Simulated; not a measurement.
# Pb2Bi2Cl2O4, r2SCAN0: a self-consistent calculation at fixed positions

Program: an electronic-structure code (development build), plane waves with its own PAW datasets. The cell is strained, with displaced atoms. It was generated, and needn't be a real material.

## Input

Lengths are in Å, energies in eV and positions fractional. Keys for the starting density, mixing and convergence are left out.

```yaml
crystal:
  lattice:
    - [-5.649209, -0.107203, 0.07968]
    - [-0.106213, -5.80646, 0.166058]
    - [2.736634, -0.131445, 6.067132]
  atoms:
    - { symbol: Pb, position: [0.415048, 0.722932, 0.785903] }
    - { symbol: Pb, position: [0.609822, 0.247763, 0.214166] }
    - { symbol: Bi, position: [0.083927, 0.800536, 0.166084] }
    - { symbol: Bi, position: [0.915802, 0.226861, 0.843302] }
    - { symbol: Cl, position: [0.742162, 0.774513, 0.524028] }
    - { symbol: Cl, position: [0.233053, 0.231605, 0.491022] }
    - { symbol: O, position: [0.783639, 0.968433, 0.004384] }
    - { symbol: O, position: [0.220584, 0.520217, 0.965223] }
    - { symbol: O, position: [0.250279, 0.014759, 0.985426] }
    - { symbol: O, position: [0.803624, 0.499151, 0.051879] }
kpoints:
  mp_grid: { grid: [2, 2, 2], shift: [0, 0, 0] }
magnetization:
  spin_polarized: false
scf:
  occupations: { method: fermi_dirac, width: 0.0598 }
hamiltonian:
  pseudopotentials: { kind: paw }
  xc: r2scan0
basis:
  ecutwfc: 500
```

## Result

The hybrid ran on the mesh above. Its free energy and density were then corrected to a 4×3×3 mesh, by adding the change that an r2SCAN run showed between the two meshes.

- Free energy: -53093.6011 eV per cell, -5309.3601 eV per atom (its zero depends on the PAW datasets)
- Valence electrons: 96
- k-points at the start of the run: 8
- Spin: not polarised

Electrons near each atom are the smooth valence density's integral over a sphere (radii in Å: Pb 1.40, Bi 1.40, Cl 1.28, O 0.95). The spheres may overlap, only waves up to 11 Å⁻¹ are summed, and the values aren't ionic charges.

| Atom | Electrons |
|---|---|
| Pb 1 | 11.84 |
| Pb 2 | 11.79 |
| Bi 3 | 13.12 |
| Bi 4 | 12.75 |
| Cl 5 | 6.22 |
| Cl 6 | 6.21 |
| O 7 | 5.93 |
| O 8 | 5.65 |
| O 9 | 5.76 |
| O 10 | 5.66 |

Long-wave Fourier components of the smooth valence density, as its integral over the cell times exp(-iG·r), in electrons:

| h k l | d, Å | Re | Im |
|---|---|---|---|
| 0 0 1 | 6.098 | 28.3 | -0.04 |
| 0 1 0 | 5.796 | 5.11 | 0.70 |
| 1 0 0 | 5.176 | 6.50 | 0.98 |
| 1 0 -1 | 5.071 | 5.48 | 1.84 |
| 0 1 1 | 4.328 | -2.17 | -1.82 |
| 0 1 -1 | 4.084 | 3.82 | 2.70 |
| 1 1 0 | 3.976 | 13.6 | -1.28 |
| 1 1 -1 | 3.832 | -7.07 | 1.16 |
| 1 -1 -1 | 3.801 | 17.9 | -2.51 |
| 1 -1 0 | 3.755 | -6.54 | 1.63 |
| 1 0 1 | 3.342 | 12.0 | -1.29 |
| 1 0 -2 | 3.257 | 4.76 | -0.89 |
| 0 0 2 | 3.049 | 3.05 | -0.48 |
| 1 1 1 | 2.986 | 31.4 | -0.73 |

This state isn't known to be the ground state.
